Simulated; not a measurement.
# LiTaO3, PBE: a self-consistent calculation at fixed positions

Program: an electronic-structure code (development build), plane waves with its own PAW datasets. The cell is disordered. It was generated, and needn't be a real material.

## Input

Lengths are in Å, energies in eV and positions fractional. Keys for the starting density, mixing and convergence are left out.

```yaml
crystal:
  lattice:
    - [3.285914, -0.23138, -0.276185]
    - [0.066035, 4.125189, 0.730912]
    - [0.231392, 0.315204, 3.39242]
  atoms:
    - { symbol: Li, position: [0.428623, 0.16553, 0.127978] }
    - { symbol: Ta, position: [0.103152, 0.720643, 0.792689] }
    - { symbol: O, position: [0.715082, 0.147664, 0.639706] }
    - { symbol: O, position: [0.176308, 0.268787, 0.58829] }
    - { symbol: O, position: [0.479381, 0.556243, 0.349357] }
kpoints:
  mp_grid: { grid: [6, 5, 6], shift: [0.5, 0.0, 0.5] }
magnetization:
  spin_polarized: false
scf:
  occupations: { method: fermi_dirac }
  lower_state_search: "off"
hamiltonian:
  pseudopotentials: { kind: paw }
  xc: pbe
basis:
  ecutwfc: 420
```

## Result

- Free energy: -11830.7953 eV per cell, -2366.1591 eV per atom (its zero depends on the PAW datasets)
- Energy extrapolated to zero smearing: -11830.7559 eV per cell
- Valence electrons: 34
- k-points at the start of the run: 90
- Spin: not polarised

Electrons near each atom are the smooth valence density's integral over a sphere (radii in Å: Li 1.40, Ta 1.40, O 0.95). The spheres may overlap, only waves up to 11 Å⁻¹ are summed, and the values aren't ionic charges.

| Atom | Electrons |
|---|---|
| Li 1 | 4.31 |
| Ta 2 | 11.17 |
| O 3 | 5.72 |
| O 4 | 5.81 |
| O 5 | 5.70 |

Long-wave Fourier components of the smooth valence density, as its integral over the cell times exp(-iG·r), in electrons:

| h k l | d, Å | Re | Im |
|---|---|---|---|
| 0 1 0 | 4.032 | -2.63 | -0.66 |
| 1 0 0 | 3.298 | 0.33 | -5.36 |
| 0 0 1 | 3.292 | -6.22 | 7.63 |
| 0 1 1 | 2.963 | 0.39 | 8.74 |
| 1 -1 0 | 2.637 | -1.11 | 0.16 |
| 1 1 0 | 2.476 | 3.49 | 6.28 |
| 1 0 -1 | 2.335 | 0.35 | -8.21 |
| 1 0 1 | 2.325 | 1.88 | 7.11 |
| 0 1 -1 | 2.273 | 1.55 | 1.46 |
| 1 -1 -1 | 2.262 | -3.99 | 1.12 |
| 1 1 1 | 2.150 | -5.81 | 1.40 |
| 0 2 0 | 2.016 | -5.51 | -6.82 |
| 0 2 1 | 1.966 | 0.76 | -5.32 |
| 1 -1 1 | 1.901 | -2.08 | -9.16 |

This state isn't known to be the ground state.
